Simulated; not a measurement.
# Sr6Te6, PBE: a self-consistent calculation at fixed positions

Program: an electronic-structure code (development build), plane waves with its own PAW datasets. The cell is a slab in vacuum. It was generated, and needn't be a real material.

## Input

Lengths are in Å, energies in eV and positions fractional. Keys for the starting density, mixing and convergence are left out.

```yaml
crystal:
  lattice:
    - [4.588059, 0.0, 0.0]
    - [-0.027214, -4.585025, 0.0]
    - [0.0, 0.0, 31.1393]
  atoms:
    - { symbol: Sr, position: [0.765138, 0.764968, 0.06407] }
    - { symbol: Sr, position: [0.245394, 0.273651, 0.155144] }
    - { symbol: Sr, position: [0.796398, 0.724218, 0.268797] }
    - { symbol: Sr, position: [0.177425, 0.370643, 0.355011] }
    - { symbol: Sr, position: [0.725003, 0.74056, 0.471919] }
    - { symbol: Sr, position: [0.162511, 0.232923, 0.588852] }
    - { symbol: Te, position: [0.238711, 0.227721, 0.053404] }
    - { symbol: Te, position: [0.80101, 0.746138, 0.154749] }
    - { symbol: Te, position: [0.204741, 0.222905, 0.252659] }
    - { symbol: Te, position: [0.703886, 0.715192, 0.372273] }
    - { symbol: Te, position: [0.214363, 0.220552, 0.474289] }
    - { symbol: Te, position: [0.68201, 0.646915, 0.567999] }
kpoints:
  mp_grid: { grid: [4, 4, 1], shift: [0.0, 0.5, 0.0] }
magnetization:
  spin_polarized: false
scf:
  occupations: { method: fermi_dirac }
  lower_state_search: "off"
hamiltonian:
  pseudopotentials: { kind: paw }
  xc: pbe
basis:
  ecutwfc: 420
```

## Result

- Free energy: -63161.5347 eV per cell, -5263.4612 eV per atom (its zero depends on the PAW datasets)
- Energy extrapolated to zero smearing: -63161.5343 eV per cell
- Valence electrons: 156
- k-points at the start of the run: 8
- Spin: not polarised

Electrons near each atom are the smooth valence density's integral over a sphere (radii in Å: Sr 1.40, Te 1.40). The spheres may overlap, only waves up to 11 Å⁻¹ are summed, and the values aren't ionic charges.

| Atom | Electrons |
|---|---|
| Sr 1 | 8.11 |
| Sr 2 | 8.11 |
| Sr 3 | 8.08 |
| Sr 4 | 8.15 |
| Sr 5 | 8.09 |
| Sr 6 | 8.02 |
| Te 7 | 14.25 |
| Te 8 | 14.33 |
| Te 9 | 14.31 |
| Te 10 | 14.35 |
| Te 11 | 14.22 |
| Te 12 | 14.26 |

Long-wave Fourier components of the smooth valence density, as its integral over the cell times exp(-iG·r), in electrons:

| h k l | d, Å | Re | Im |
|---|---|---|---|
| 0 0 1 | 31.139 | -28.2 | -68.0 |
| 0 0 2 | 15.570 | 20.3 | -24.6 |
| 0 0 3 | 10.380 | -13.7 | -4.89 |
| 0 0 4 | 7.785 | -2.87 | -24.0 |
| 0 0 5 | 6.228 | 3.36 | -3.04 |
| 0 0 6 | 5.190 | -12.2 | -8.82 |
| 1 0 0 | 4.588 | 10.6 | -0.09 |
| 0 1 0 | 4.585 | -10.3 | -0.48 |
| 1 0 1 | 4.539 | 2.64 | -17.9 |
| 1 0 -1 | 4.539 | 5.85 | 1.69 |
| 0 1 1 | 4.536 | 11.8 | -4.64 |
| 0 1 -1 | 4.536 | 9.76 | -8.09 |
| 0 0 7 | 4.449 | 0.96 | -17.0 |
| 1 0 2 | 4.401 | -6.65 | -4.34 |

This state isn't known to be the ground state.
